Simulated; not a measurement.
# Mo2As4, r2SCAN: a self-consistent calculation at fixed positions

Program: an electronic-structure code (development build), plane waves with its own PAW datasets. The cell is a known structure type with other elements put in, then strained and with its atoms displaced. It was generated, and needn't be a real material.

## Input

Lengths are in Å, energies in eV and positions fractional. Keys for the starting density, mixing and convergence are left out.

```yaml
crystal:
  lattice:
    - [6.16425, 0.062267, -0.008683]
    - [0.062267, 6.065355, -0.052966]
    - [-0.00504, -0.030744, 3.480136]
  atoms:
    - { symbol: Mo, position: [0.981612, 0.966772, 0.976811] }
    - { symbol: Mo, position: [0.447307, 0.500709, 0.462733] }
    - { symbol: As, position: [0.305539, 0.33336, 0.956077] }
    - { symbol: As, position: [0.219078, 0.791992, 0.497981] }
    - { symbol: As, position: [0.703479, 0.694307, 0.095942] }
    - { symbol: As, position: [0.78009, 0.153497, 0.545175] }
kpoints:
  mp_grid: { grid: [3, 3, 5], shift: [0.5, 0.0, 0.0] }
magnetization:
  spin_polarized: false
scf:
  occupations: { method: fermi_dirac, width: 0.024 }
  lower_state_search: "off"
hamiltonian:
  pseudopotentials: { kind: paw }
  xc: r2scan
basis:
  ecutwfc: 500
```

## Result

- Free energy: -29390.9338 eV per cell, -4898.4890 eV per atom (its zero depends on the PAW datasets)
- Energy extrapolated to zero smearing: -29390.9338 eV per cell
- Valence electrons: 88
- k-points at the start of the run: 23
- Spin: not polarised

Electrons near each atom are the smooth valence density's integral over a sphere (radii in Å: Mo 1.40, As 1.40). The spheres may overlap, only waves up to 11 Å⁻¹ are summed, and the values aren't ionic charges.

| Atom | Electrons |
|---|---|
| Mo 1 | 12.90 |
| Mo 2 | 13.35 |
| As 3 | 14.61 |
| As 4 | 14.41 |
| As 5 | 14.11 |
| As 6 | 14.19 |

Long-wave Fourier components of the smooth valence density, as the integral over the cell of the density times exp(-iG·r), in electrons:

| h k l | d, Å | Re | Im |
|---|---|---|---|
| 1 0 0 | 6.163 | -2.76 | -2.32 |
| 0 1 0 | 6.064 | -0.47 | 5.42 |
| 1 1 0 | 4.367 | 25.3 | 12.8 |
| 1 -1 0 | 4.279 | 24.5 | 7.19 |
| 0 0 1 | 3.480 | -1.78 | -1.06 |
| 2 0 0 | 3.082 | -21.4 | 7.69 |
| 0 1 -1 | 3.041 | -10.6 | -6.02 |
| 1 0 -1 | 3.034 | 0.94 | -1.46 |
| 0 2 0 | 3.032 | -10.2 | 0.96 |
| 1 0 1 | 3.027 | 9.71 | 6.79 |
| 0 1 1 | 2.995 | 9.13 | 4.27 |
| 2 1 0 | 2.770 | 16.4 | -3.86 |
| 1 2 0 | 2.743 | 27.7 | 1.85 |
| 1 1 -1 | 2.741 | -23.5 | -4.94 |

This state isn't known to be the ground state.
